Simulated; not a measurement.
# YbTe, PBE: a self-consistent calculation at fixed positions

Program: an electronic-structure code (development build), plane waves with its own PAW datasets. The cell is a known structure type with other elements put in, then strained and with its atoms displaced. It was generated, and needn't be a real material.

## Input

Lengths are in Å, energies in eV and positions fractional. Keys for the starting density, mixing and convergence are left out.

```yaml
crystal:
  lattice:
    - [0.040686, 3.105943, 3.140458]
    - [3.130459, 0.050358, 3.130786]
    - [3.157639, 3.123451, 0.023177]
  atoms:
    - { symbol: Yb, position: [0.001739, 0.954661, 0.056225] }
    - { symbol: Te, position: [0.508771, 0.564856, 0.432014] }
kpoints:
  mp_grid: { grid: [5, 5, 5], shift: [0.0, 0.0, 0.0] }
magnetization:
  spin_polarized: false
scf:
  occupations: { method: fermi_dirac, width: 0.0784 }
  lower_state_search: "off"
hamiltonian:
  pseudopotentials: { kind: paw }
  xc: pbe
basis:
  ecutwfc: 420
```

## Result

- Free energy: -20777.4631 eV per cell, -10388.7316 eV per atom (its zero depends on the PAW datasets)
- Energy extrapolated to zero smearing: -20777.4520 eV per cell
- Valence electrons: 40
- k-points at the start of the run: 63
- Spin: not polarised

Electrons near each atom are the smooth valence density's integral over a sphere (radii in Å: Yb 1.40, Te 1.40). The spheres may overlap, only waves up to 11 Å⁻¹ are summed, and the values aren't ionic charges.

| Atom | Electrons |
|---|---|
| Yb 1 | 22.15 |
| Te 2 | 14.34 |

Long-wave Fourier components of the smooth valence density, as the integral over the cell of the density times exp(-iG·r), in electrons:

| h k l | d, Å | Re | Im |
|---|---|---|---|
| 1 1 1 | 3.638 | 7.15 | -1.06 |
| 0 0 1 | 3.602 | 7.07 | -10.8 |
| 1 0 0 | 3.575 | 7.21 | 0.40 |
| 0 1 0 | 3.560 | 7.37 | 9.40 |
| 1 1 0 | 3.124 | 25.0 | 0.21 |
| 0 1 1 | 3.123 | 26.6 | -0.96 |
| 1 0 1 | 3.089 | 24.6 | -2.45 |
| 1 1 2 | 2.220 | 18.3 | -2.96 |
| 1 2 1 | 2.213 | 19.1 | -0.21 |
| 2 1 1 | 2.208 | 19.8 | -1.79 |
| 1 0 -1 | 2.204 | 18.4 | 1.29 |
| 0 1 -1 | 2.185 | 15.0 | 2.85 |
| 1 -1 0 | 2.173 | 18.7 | -1.50 |
| 1 2 2 | 1.897 | 5.67 | -1.57 |

This state isn't known to be the ground state.
